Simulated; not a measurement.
# H3P2O8, r2SCAN: a self-consistent calculation at fixed positions

Program: an electronic-structure code (development build), plane waves with its own PAW datasets. The cell is a known structure type with other elements put in, at an estimated volume. It was generated, and needn't be a real material.

## Input

Lengths are in Å, energies in eV and positions fractional. Keys for the starting density, mixing and convergence are left out.

```yaml
crystal:
  lattice:
    - [4.544089, 0.0, 0.0]
    - [-2.272045, 3.935299, 0.0]
    - [-2.272045, 1.311766, 5.388893]
  atoms:
    - { symbol: H, position: [0.0, 0.0, 0.0] }
    - { symbol: H, position: [0.2036, 0.7964, 0.6108] }
    - { symbol: H, position: [0.7964, 0.2036, 0.3892] }
    - { symbol: P, position: [0.4052, 0.5948, 0.2156] }
    - { symbol: P, position: [0.5948, 0.4052, 0.7844] }
    - { symbol: O, position: [0.3235, 0.6765, 0.9705] }
    - { symbol: O, position: [0.6765, 0.3235, 0.0295] }
    - { symbol: O, position: [0.2736, 0.7264, 0.2981] }
    - { symbol: O, position: [0.2736, 0.2491, 0.2981] }
    - { symbol: O, position: [0.7509, 0.7264, 0.2981] }
    - { symbol: O, position: [0.7264, 0.2736, 0.7019] }
    - { symbol: O, position: [0.2491, 0.2736, 0.7019] }
    - { symbol: O, position: [0.7264, 0.7509, 0.7019] }
kpoints:
  mp_grid: { grid: [5, 5, 4], shift: [0.5, 0.5, 0.5] }
magnetization:
  spin_polarized: false
scf:
  occupations: { method: fermi_dirac }
  lower_state_search: "off"
hamiltonian:
  pseudopotentials: { kind: paw }
  xc: r2scan
basis:
  ecutwfc: 500
```

## Result

- Free energy: -6082.3280 eV per cell, -467.8714 eV per atom (its zero depends on the PAW datasets)
- Energy extrapolated to zero smearing: -6082.1695 eV per cell
- Valence electrons: 61
- k-points at the start of the run: 30
- Spin: not polarised

Electrons near each atom are the smooth valence density's integral over a sphere (radii in Å: H 0.66, P 1.39, O 0.95). The spheres may overlap, only waves up to 11 Å⁻¹ are summed, and the values aren't ionic charges.

| Atom | Electrons |
|---|---|
| H 1 | 0.26 |
| H 2 | 0.21 |
| H 3 | 0.21 |
| P 4 | 14.93 |
| P 5 | 14.93 |
| O 6 | 6.10 |
| O 7 | 6.10 |
| O 8 | 6.06 |
| O 9 | 6.06 |
| O 10 | 6.06 |
| O 11 | 6.06 |
| O 12 | 6.06 |
| O 13 | 6.06 |

Long-wave Fourier components of the smooth valence density, as its integral over the cell times exp(-iG·r), in electrons:

| h k l | d, Å | Re | Im |
|---|---|---|---|
| 0 0 1 | 5.389 | 2.16 | 0.00 |
| 0 1 0 | 3.824 | -10.6 | 0.00 |
| 1 -1 -1 | 3.824 | -10.6 | 0.00 |
| 1 0 0 | 3.824 | -10.6 | 0.00 |
| 0 1 1 | 3.538 | 5.42 | 0.00 |
| 1 -1 0 | 3.538 | 5.43 | 0.00 |
| 1 0 -1 | 3.538 | 5.42 | 0.00 |
| 0 1 -1 | 2.820 | -11.3 | 0.00 |
| 1 -1 -2 | 2.820 | -11.3 | 0.00 |
| 1 0 1 | 2.820 | -11.3 | 0.00 |
| 0 0 2 | 2.694 | -14.8 | 0.00 |
| 0 1 2 | 2.498 | -5.48 | 0.00 |
| 1 0 -2 | 2.498 | -5.48 | 0.00 |
| 1 -1 1 | 2.498 | -5.48 | 0.00 |

This state isn't known to be the ground state.
